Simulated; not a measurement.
# N2Cl2Sr4, r2SCAN: a self-consistent calculation at fixed positions

Program: an electronic-structure code (development build), plane waves with its own PAW datasets. The cell is a slab in vacuum. It was generated, and needn't be a real material.

## Input

Lengths are in Å, energies in eV and positions fractional. Keys for the starting density, mixing and convergence are left out.

```yaml
crystal:
  lattice:
    - [3.899912, 0.0, 0.0]
    - [-1.879605, -6.98818, 0.0]
    - [0.0, 0.0, 18.318442]
  atoms:
    - { symbol: "N", position: [0.640682, 0.539468, 0.022765] }
    - { symbol: "N", position: [0.03061, 0.419215, 0.191321] }
    - { symbol: Cl, position: [0.252078, 0.921625, 0.109284] }
    - { symbol: Cl, position: [0.755211, 0.860589, 0.292361] }
    - { symbol: Sr, position: [0.630259, 0.631679, 0.14916] }
    - { symbol: Sr, position: [0.122094, 0.564762, 0.335481] }
    - { symbol: Sr, position: [0.887725, 0.27516, 0.0831] }
    - { symbol: Sr, position: [0.432885, 0.161248, 0.239821] }
kpoints:
  mp_grid: { grid: [5, 3, 1], shift: [0.5, 0.5, 0.0] }
magnetization:
  spin_polarized: false
scf:
  occupations: { method: fermi_dirac }
  lower_state_search: "off"
hamiltonian:
  pseudopotentials: { kind: paw }
  xc: r2scan
basis:
  ecutwfc: 500
```

## Result

- Free energy: -17162.9730 eV per cell, -2145.3716 eV per atom (its zero depends on the PAW datasets)
- Energy extrapolated to zero smearing: -17162.8405 eV per cell
- Valence electrons: 64
- k-points at the start of the run: 8
- Spin: not polarised

Electrons near each atom are the smooth valence density's integral over a sphere (radii in Å: N 1.02, Cl 1.28, Sr 1.40). The spheres may overlap, only waves up to 11 Å⁻¹ are summed, and the values aren't ionic charges.

| Atom | Electrons |
|---|---|
| N 1 | 4.39 |
| N 2 | 4.74 |
| Cl 3 | 6.27 |
| Cl 4 | 6.29 |
| Sr 5 | 8.20 |
| Sr 6 | 7.99 |
| Sr 7 | 8.20 |
| Sr 8 | 8.04 |

Long-wave Fourier components of the smooth valence density, as the integral over the cell of the density times exp(-iG·r), in electrons:

| h k l | d, Å | Re | Im |
|---|---|---|---|
| 0 0 1 | 18.318 | 20.2 | -46.9 |
| 0 0 2 | 9.159 | -14.5 | -17.3 |
| 0 1 0 | 6.988 | -9.98 | 0.64 |
| 0 1 1 | 6.529 | -2.61 | 0.89 |
| 0 1 -1 | 6.529 | -4.39 | -8.59 |
| 0 0 3 | 6.106 | 0.31 | -3.83 |
| 0 1 2 | 5.556 | -8.42 | -0.56 |
| 0 1 -2 | 5.556 | 2.12 | -1.18 |
| 0 1 3 | 4.598 | -1.39 | 8.25 |
| 0 1 -3 | 4.598 | -4.03 | -0.65 |
| 0 0 4 | 4.580 | -4.29 | -10.3 |
| 0 1 4 | 3.830 | 5.88 | -8.19 |
| 0 1 -4 | 3.830 | 1.47 | -4.52 |
| 1 0 0 | 3.766 | 0.78 | 4.11 |

This state isn't known to be the ground state.
